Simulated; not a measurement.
# CoNiGa4Nd2, PBE: a self-consistent calculation at fixed positions

Program: an electronic-structure code (development build), plane waves with its own PAW datasets. The cell is a crystal's, with a point defect. It was generated, and needn't be a real material.

## Input

Lengths are in Å, energies in eV and positions fractional. Keys for the starting density, mixing and convergence are left out.

```yaml
crystal:
  lattice:
    - [4.152666, 0.071029, -0.001307]
    - [1.927532, -8.591772, 0.111994]
    - [0.001289, 0.053015, -4.039988]
  atoms:
    - { symbol: Co, position: [0.386106, 0.172001, 0.505389] }
    - { symbol: Ni, position: [0.581896, 0.834723, 0.529081] }
    - { symbol: Ga, position: [0.016998, 0.001736, 0.482848] }
    - { symbol: Nd, position: [0.151943, 0.712602, 0.011793] }
    - { symbol: Nd, position: [0.894338, 0.252168, 0.023402] }
    - { symbol: Ga, position: [0.276535, 0.420801, 0.502279] }
    - { symbol: Ga, position: [0.724089, 0.57668, 0.535181] }
    - { symbol: Ga, position: [0.507276, 0.993341, 0.987706] }
kpoints:
  mp_grid: { grid: [5, 2, 5], shift: [0.0, 0.5, 0.5] }
magnetization:
  spin_polarized: false
scf:
  occupations: { method: fermi_dirac }
  lower_state_search: "off"
hamiltonian:
  pseudopotentials: { kind: paw }
  xc: pbe
basis:
  ecutwfc: 420
```

## Result

- Free energy: -40760.3669 eV per cell, -5095.0459 eV per atom (its zero depends on the PAW datasets)
- Energy extrapolated to zero smearing: -40759.7756 eV per cell
- Valence electrons: 115
- k-points at the start of the run: 25
- Spin: not polarised

Electrons near each atom are the smooth valence density's integral over a sphere (radii in Å: Co 1.39, Ni 1.38, Ga 1.40, Nd 1.40). The spheres may overlap, only waves up to 11 Å⁻¹ are summed, and the values aren't ionic charges.

| Atom | Electrons |
|---|---|
| Co 1 | 16.97 |
| Ni 2 | 17.90 |
| Ga 3 | 12.27 |
| Nd 4 | 11.60 |
| Nd 5 | 11.59 |
| Ga 6 | 12.40 |
| Ga 7 | 12.32 |
| Ga 8 | 12.29 |

Long-wave Fourier components of the smooth valence density, as its integral over the cell times exp(-iG·r), in electrons:

| h k l | d, Å | Re | Im |
|---|---|---|---|
| 0 1 0 | 8.621 | 16.3 | 0.38 |
| 0 2 0 | 4.311 | -0.22 | -1.64 |
| 1 0 0 | 4.067 | -15.5 | -4.29 |
| 0 0 1 | 4.039 | -32.4 | 3.44 |
| 1 1 0 | 4.004 | -22.2 | -4.20 |
| 0 1 -1 | 3.695 | 5.23 | 0.91 |
| 0 1 1 | 3.621 | -1.87 | -0.39 |
| 1 -1 0 | 3.421 | 2.93 | 4.27 |
| 1 2 0 | 3.312 | -0.21 | -3.44 |
| 0 2 -1 | 2.987 | -8.00 | -4.23 |
| 0 2 1 | 2.910 | -8.75 | -2.46 |
| 1 0 1 | 2.875 | 11.6 | -3.42 |
| 0 3 0 | 2.874 | -5.64 | 3.89 |
| 1 0 -1 | 2.857 | 16.8 | 7.35 |

This state isn't known to be the ground state.
